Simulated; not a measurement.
# Sr2Au2As2, PBE: a self-consistent calculation at fixed positions

Program: an electronic-structure code (development build), plane waves with its own PAW datasets. The cell is a known structure type with other elements put in, then strained and with its atoms displaced. It was generated, and needn't be a real material.

## Input

Lengths are in Å, energies in eV and positions fractional. Keys for the starting density, mixing and convergence are left out.

```yaml
crystal:
  lattice:
    - [4.382277, -0.003978, -0.069768]
    - [-2.194584, 3.963167, 0.081774]
    - [-0.127721, 0.099119, 8.175907]
  atoms:
    - { symbol: Sr, position: [0.980841, 0.012973, 0.009213] }
    - { symbol: Sr, position: [0.011439, 0.019591, 0.51541] }
    - { symbol: Au, position: [0.343607, 0.710699, 0.767821] }
    - { symbol: Au, position: [0.650583, 0.332945, 0.267686] }
    - { symbol: As, position: [0.329922, 0.641425, 0.278006] }
    - { symbol: As, position: [0.667986, 0.283399, 0.775707] }
kpoints:
  mp_grid: { grid: [5, 5, 3], shift: [0.5, 0.5, 0.0] }
magnetization:
  spin_polarized: false
scf:
  occupations: { method: fermi_dirac }
  lower_state_search: "off"
hamiltonian:
  pseudopotentials: { kind: paw }
  xc: pbe
basis:
  ecutwfc: 420
```

## Result

- Free energy: -43104.0845 eV per cell, -7184.0141 eV per atom (its zero depends on the PAW datasets)
- Energy extrapolated to zero smearing: -43104.0781 eV per cell
- Valence electrons: 88
- k-points at the start of the run: 38
- Spin: not polarised

Electrons near each atom are the smooth valence density's integral over a sphere (radii in Å: Sr 1.40, Au 1.40, As 1.40). The spheres may overlap, only waves up to 11 Å⁻¹ are summed, and the values aren't ionic charges.

| Atom | Electrons |
|---|---|
| Sr 1 | 8.08 |
| Sr 2 | 8.07 |
| Au 3 | 18.05 |
| Au 4 | 17.98 |
| As 5 | 14.22 |
| As 6 | 14.37 |

Long-wave Fourier components of the smooth valence density, as the integral over the cell of the density times exp(-iG·r), in electrons:

| h k l | d, Å | Re | Im |
|---|---|---|---|
| 0 0 1 | 8.171 | -0.16 | 0.36 |
| 0 0 2 | 4.085 | -38.3 | 12.4 |
| 0 1 0 | 3.960 | -8.36 | -2.21 |
| 1 -1 0 | 3.835 | -16.5 | 2.17 |
| 1 0 0 | 3.832 | -15.5 | -0.07 |
| 0 1 1 | 3.598 | -3.77 | 7.95 |
| 0 1 -1 | 3.531 | 6.25 | -8.52 |
| 1 -1 -1 | 3.526 | 3.23 | 7.55 |
| 1 0 -1 | 3.490 | -2.45 | 1.43 |
| 1 0 1 | 3.448 | 2.58 | 2.33 |
| 1 -1 1 | 3.421 | -5.26 | -6.91 |
| 0 1 2 | 2.878 | 24.5 | -6.01 |
| 1 -1 -2 | 2.853 | 31.1 | 8.22 |
| 1 0 -2 | 2.817 | 29.2 | 7.59 |

This state isn't known to be the ground state.
